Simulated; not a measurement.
# F8Cs2As2, r2SCAN: a self-consistent calculation at fixed positions

Program: an electronic-structure code (development build), plane waves with its own PAW datasets. The cell is strained, with displaced atoms. It was generated, and needn't be a real material.

## Input

Lengths are in Å, energies in eV and positions fractional. Keys for the starting density, mixing and convergence are left out.

```yaml
crystal:
  lattice:
    - [6.678144, -0.031559, 0.023821]
    - [-0.02331, 4.952429, -0.025782]
    - [-3.18098, -0.026522, 7.950301]
  atoms:
    - { symbol: F, position: [0.552152, 0.942288, 0.70566] }
    - { symbol: F, position: [0.447838, 0.458493, 0.286505] }
    - { symbol: Cs, position: [0.09926, 0.797357, 0.791574] }
    - { symbol: Cs, position: [0.904715, 0.293557, 0.21066] }
    - { symbol: F, position: [0.499433, 0.362142, 0.873145] }
    - { symbol: F, position: [0.516946, 0.856, 0.130527] }
    - { symbol: As, position: [0.539927, 0.285258, 0.683334] }
    - { symbol: As, position: [0.459976, 0.776542, 0.315456] }
    - { symbol: F, position: [0.840474, 0.301865, 0.836718] }
    - { symbol: F, position: [0.162333, 0.811813, 0.169601] }
    - { symbol: F, position: [0.234369, 0.282036, 0.580746] }
    - { symbol: F, position: [0.761816, 0.783608, 0.424616] }
kpoints:
  mp_grid: { grid: [3, 4, 3], shift: [0.5, 0.0, 0.0] }
magnetization:
  spin_polarized: false
scf:
  occupations: { method: fermi_dirac, width: 0.1276 }
  lower_state_search: "off"
hamiltonian:
  pseudopotentials: { kind: paw }
  xc: r2scan
basis:
  ecutwfc: 500
```

## Result

- Free energy: -27586.1412 eV per cell, -2298.8451 eV per atom (its zero depends on the PAW datasets)
- Energy extrapolated to zero smearing: -27586.1412 eV per cell
- Valence electrons: 104
- k-points at the start of the run: 19
- Spin: not polarised

Electrons near each atom are the smooth valence density's integral over a sphere (radii in Å: F 0.96, Cs 1.40, As 1.40). The spheres may overlap, only waves up to 11 Å⁻¹ are summed, and the values aren't ionic charges.

| Atom | Electrons |
|---|---|
| F 1 | 6.80 |
| F 2 | 6.91 |
| Cs 3 | 6.68 |
| Cs 4 | 6.68 |
| F 5 | 6.76 |
| F 6 | 6.76 |
| As 7 | 15.21 |
| As 8 | 15.82 |
| F 9 | 6.73 |
| F 10 | 6.74 |
| F 11 | 6.73 |
| F 12 | 6.74 |

Long-wave Fourier components of the smooth valence density, as its integral over the cell times exp(-iG·r), in electrons:

| h k l | d, Å | Re | Im |
|---|---|---|---|
| 0 0 1 | 7.961 | -6.60 | -0.18 |
| 1 0 0 | 6.209 | -32.1 | 0.51 |
| 1 0 -1 | 6.106 | 15.3 | 0.12 |
| 0 1 0 | 4.952 | -0.41 | 0.77 |
| 0 1 -1 | 4.225 | -31.1 | 0.37 |
| 1 0 1 | 4.203 | 1.46 | 0.51 |
| 0 1 1 | 4.186 | 30.8 | -1.40 |
| 1 0 -2 | 4.108 | 25.9 | 0.18 |
| 0 0 2 | 3.981 | -33.7 | -0.49 |
| 1 -1 0 | 3.896 | -5.44 | 1.56 |
| 1 -1 -1 | 3.855 | -38.2 | -3.63 |
| 1 1 0 | 3.848 | 7.58 | -0.86 |
| 1 1 -1 | 3.838 | 38.2 | -3.26 |
| 2 0 -1 | 3.338 | -7.30 | -0.03 |

This state isn't known to be the ground state.
